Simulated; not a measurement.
# Y2Ge2K2S8, PBE: a self-consistent calculation at fixed positions

Program: an electronic-structure code (development build), plane waves with its own PAW datasets. The cell matches entry 1563693 of the Crystallography Open Database, at 1.036 times its volume per atom.

## Input

Lengths are in Å, energies in eV and positions fractional. Keys for the starting density, mixing and convergence are left out.

```yaml
crystal:
  lattice:
    - [6.504294, 0.0, 0.0]
    - [0.0, 6.719822, 0.0]
    - [-2.702965, 0.0, 8.284414]
  atoms:
    - { symbol: "Y", position: [0.23042, 0.48217, 0.55148] }
    - { symbol: "Y", position: [0.76958, 0.98217, 0.44852] }
    - { symbol: Ge, position: [0.77893, 0.51702, 0.67611] }
    - { symbol: Ge, position: [0.22107, 0.01702, 0.32389] }
    - { symbol: K, position: [0.26569, 0.5009, 0.06317] }
    - { symbol: K, position: [0.73431, 0.0009, 0.93683] }
    - { symbol: S, position: [0.5771, 0.5186, 0.83662] }
    - { symbol: S, position: [0.4229, 0.0186, 0.16338] }
    - { symbol: S, position: [0.0282, 0.75584, 0.7201] }
    - { symbol: S, position: [0.9718, 0.25584, 0.2799] }
    - { symbol: S, position: [0.9861, 0.24658, 0.70269] }
    - { symbol: S, position: [0.0139, 0.74658, 0.29731] }
    - { symbol: S, position: [0.56673, 0.5804, 0.42636] }
    - { symbol: S, position: [0.43327, 0.0804, 0.57364] }
kpoints:
  mp_grid: { grid: [3, 3, 2], shift: [0.5, 0.0, 0.0] }
magnetization:
  spin_polarized: false
scf:
  occupations: { method: fermi_dirac }
  lower_state_search: "off"
hamiltonian:
  pseudopotentials: { kind: paw }
  xc: pbe
basis:
  ecutwfc: 420
```

## Result

- Free energy: -26597.1059 eV per cell, -1899.7933 eV per atom (its zero depends on the PAW datasets)
- Energy extrapolated to zero smearing: -26597.1059 eV per cell
- Valence electrons: 116
- k-points at the start of the run: 8
- Spin: not polarised

Electrons near each atom are the smooth valence density's integral over a sphere (radii in Å: Y 1.40, Ge 1.40, K 1.40, S 1.32). The spheres may overlap, only waves up to 11 Å⁻¹ are summed, and the values aren't ionic charges.

| Atom | Electrons |
|---|---|
| Y 1 | 8.74 |
| Y 2 | 8.74 |
| Ge 3 | 13.43 |
| Ge 4 | 13.43 |
| K 5 | 7.80 |
| K 6 | 7.80 |
| S 7 | 5.37 |
| S 8 | 5.37 |
| S 9 | 5.38 |
| S 10 | 5.38 |
| S 11 | 5.39 |
| S 12 | 5.39 |
| S 13 | 5.39 |
| S 14 | 5.39 |

Long-wave Fourier components of the smooth valence density, as its integral over the cell times exp(-iG·r), in electrons:

| h k l | d, Å | Re | Im |
|---|---|---|---|
| 0 0 1 | 8.284 | -24.4 | 0.00 |
| 1 0 0 | 6.184 | 6.92 | 0.00 |
| 1 0 -1 | 5.912 | 16.7 | 0.00 |
| 0 1 1 | 5.219 | -0.86 | -24.7 |
| 0 1 -1 | 5.219 | 0.86 | 24.7 |
| 1 1 0 | 4.550 | -3.90 | -1.56 |
| 1 -1 0 | 4.550 | 3.90 | -1.56 |
| 1 1 -1 | 4.439 | 4.79 | 9.80 |
| 1 -1 -1 | 4.439 | -4.79 | 9.80 |
| 1 0 1 | 4.351 | -27.0 | 0.00 |
| 0 0 2 | 4.142 | -6.21 | 0.00 |
| 1 0 -2 | 4.075 | -10.9 | 0.00 |
| 1 1 1 | 3.652 | 1.91 | 7.50 |
| 1 -1 1 | 3.652 | -1.91 | 7.50 |

This state isn't known to be the ground state.
